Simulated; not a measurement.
# As2Zr2Be2, a composed functional: a self-consistent calculation at fixed positions

Program: an electronic-structure code (development build), plane waves with its own PAW datasets. The cell is a known structure type with other elements put in, at an estimated volume, with no exact symmetry. It was generated, and needn't be a real material.

## Input

Lengths are in Å, energies in eV and positions fractional. Keys for the starting density, mixing and convergence are left out.

```yaml
crystal:
  lattice:
    - [4.01315607, -0.02523447, 0.03700909]
    - [-0.02523447, 3.96000239, -0.02475082]
    - [0.06139189, -0.04105831, 6.71526581]
  atoms:
    - { symbol: As, position: [0.005819, 0.505706, 0.775542] }
    - { symbol: As, position: [0.491796, 0.992402, 0.231826] }
    - { symbol: Zr, position: [0.982487, 0.498131, 0.366239] }
    - { symbol: Zr, position: [0.504732, 0.970885, 0.631071] }
    - { symbol: Be, position: [0.040258, 0.005377, 0.006136] }
    - { symbol: Be, position: [0.465632, 0.546445, 0.020345] }
kpoints:
  mp_grid: { grid: [5, 5, 3], shift: [0.5, 0.0, 0.5] }
magnetization:
  spin_polarized: false
scf:
  occupations: { method: fermi_dirac }
  lower_state_search: "off"
hamiltonian:
  pseudopotentials: { kind: paw }
  xc: { exchange: { rpbe: 0.27, b88: 0.73 }, correlation: pbe }
basis:
  ecutwfc: 420
```

## Result

- Free energy: -18311.3329 eV per cell, -3051.8888 eV per atom (its zero depends on the PAW datasets)
- Energy extrapolated to zero smearing: -18311.2473 eV per cell
- Valence electrons: 58
- k-points at the start of the run: 38
- Spin: not polarised

Electrons near each atom are the smooth valence density's integral over a sphere (radii in Å: As 1.40, Zr 1.40, Be 1.31). The spheres may overlap, only waves up to 11 Å⁻¹ are summed, and the values aren't ionic charges.

| Atom | Electrons |
|---|---|
| As 1 | 14.18 |
| As 2 | 14.29 |
| Zr 3 | 9.99 |
| Zr 4 | 9.98 |
| Be 5 | 1.68 |
| Be 6 | 1.73 |

Long-wave Fourier components of the smooth valence density, as its integral over the cell times exp(-iG·r), in electrons:

| h k l | d, Å | Re | Im |
|---|---|---|---|
| 0 0 1 | 6.714 | -6.95 | -0.47 |
| 1 0 0 | 4.012 | -0.03 | -0.41 |
| 0 1 0 | 3.959 | -0.12 | 2.60 |
| 1 0 1 | 3.472 | 0.84 | 10.5 |
| 0 1 -1 | 3.429 | 0.34 | 11.0 |
| 1 0 -1 | 3.417 | 0.40 | -12.8 |
| 0 1 1 | 3.393 | -1.29 | -12.0 |
| 0 0 2 | 3.357 | -20.4 | 0.68 |
| 1 -1 0 | 2.836 | -29.5 | 0.74 |
| 1 1 0 | 2.801 | -29.1 | -1.96 |
| 1 -1 1 | 2.633 | 3.50 | -0.15 |
| 1 0 2 | 2.598 | -0.37 | 15.2 |
| 1 -1 -1 | 2.593 | 5.62 | -0.41 |
| 1 1 1 | 2.589 | 3.14 | 0.82 |

This state isn't known to be the ground state.
